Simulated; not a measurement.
# RuScS2, r2SCAN: a self-consistent calculation at fixed positions

Program: an electronic-structure code (development build), plane waves with its own PAW datasets. The cell is a known structure type with other elements put in, at an estimated volume. It was generated, and needn't be a real material.

## Input

Lengths are in Å, energies in eV and positions fractional. Keys for the starting density, mixing and convergence are left out.

```yaml
crystal:
  lattice:
    - [1.735893, 3.006654, 0.0]
    - [-1.735893, 3.006654, 0.0]
    - [0.0, -2.004433, 6.845851]
  atoms:
    - { symbol: Ru, position: [0.0, 0.0, 0.0] }
    - { symbol: Sc, position: [0.5, 0.5, 0.5] }
    - { symbol: S, position: [0.22811, 0.22811, 0.68433] }
    - { symbol: S, position: [0.77189, 0.77189, 0.31567] }
kpoints:
  mp_grid: { grid: [6, 6, 3], shift: [0.5, 0.5, 0.0] }
magnetization:
  spin_polarized: false
scf:
  occupations: { method: fermi_dirac }
  lower_state_search: "off"
hamiltonian:
  pseudopotentials: { kind: paw }
  xc: r2scan
basis:
  ecutwfc: 500
```

## Result

- Free energy: -9843.7223 eV per cell, -2460.9306 eV per atom (its zero depends on the PAW datasets)
- Energy extrapolated to zero smearing: -9843.6266 eV per cell
- Valence electrons: 39
- k-points at the start of the run: 33
- Spin: not polarised

Electrons near each atom are the smooth valence density's integral over a sphere (radii in Å: Ru 1.40, Sc 1.40, S 1.32). The spheres may overlap, only waves up to 11 Å⁻¹ are summed, and the values aren't ionic charges.

| Atom | Electrons |
|---|---|
| Ru 1 | 14.53 |
| Sc 2 | 10.23 |
| S 3 | 5.58 |
| S 4 | 5.58 |

Long-wave Fourier components of the smooth valence density, as its integral over the cell times exp(-iG·r), in electrons:

| h k l | d, Å | Re | Im |
|---|---|---|---|
| 0 0 1 | 6.846 | 0.61 | 0.00 |
| 0 0 2 | 3.423 | 13.5 | 0.00 |
| 0 1 0 | 2.975 | 4.00 | 0.00 |
| 1 0 0 | 2.975 | 4.00 | 0.00 |
| 1 1 -1 | 2.975 | 4.00 | 0.00 |
| 0 1 -1 | 2.885 | 10.7 | 0.00 |
| 1 1 0 | 2.885 | 10.7 | 0.00 |
| 1 0 -1 | 2.885 | 10.7 | 0.00 |
| 0 1 1 | 2.595 | 17.2 | 0.00 |
| 1 1 -2 | 2.595 | 17.2 | 0.00 |
| 1 0 1 | 2.595 | 17.2 | 0.00 |
| 0 1 -2 | 2.426 | 4.79 | 0.00 |
| 1 1 1 | 2.426 | 4.80 | 0.00 |
| 1 0 -2 | 2.426 | 4.79 | 0.00 |

This state isn't known to be the ground state.
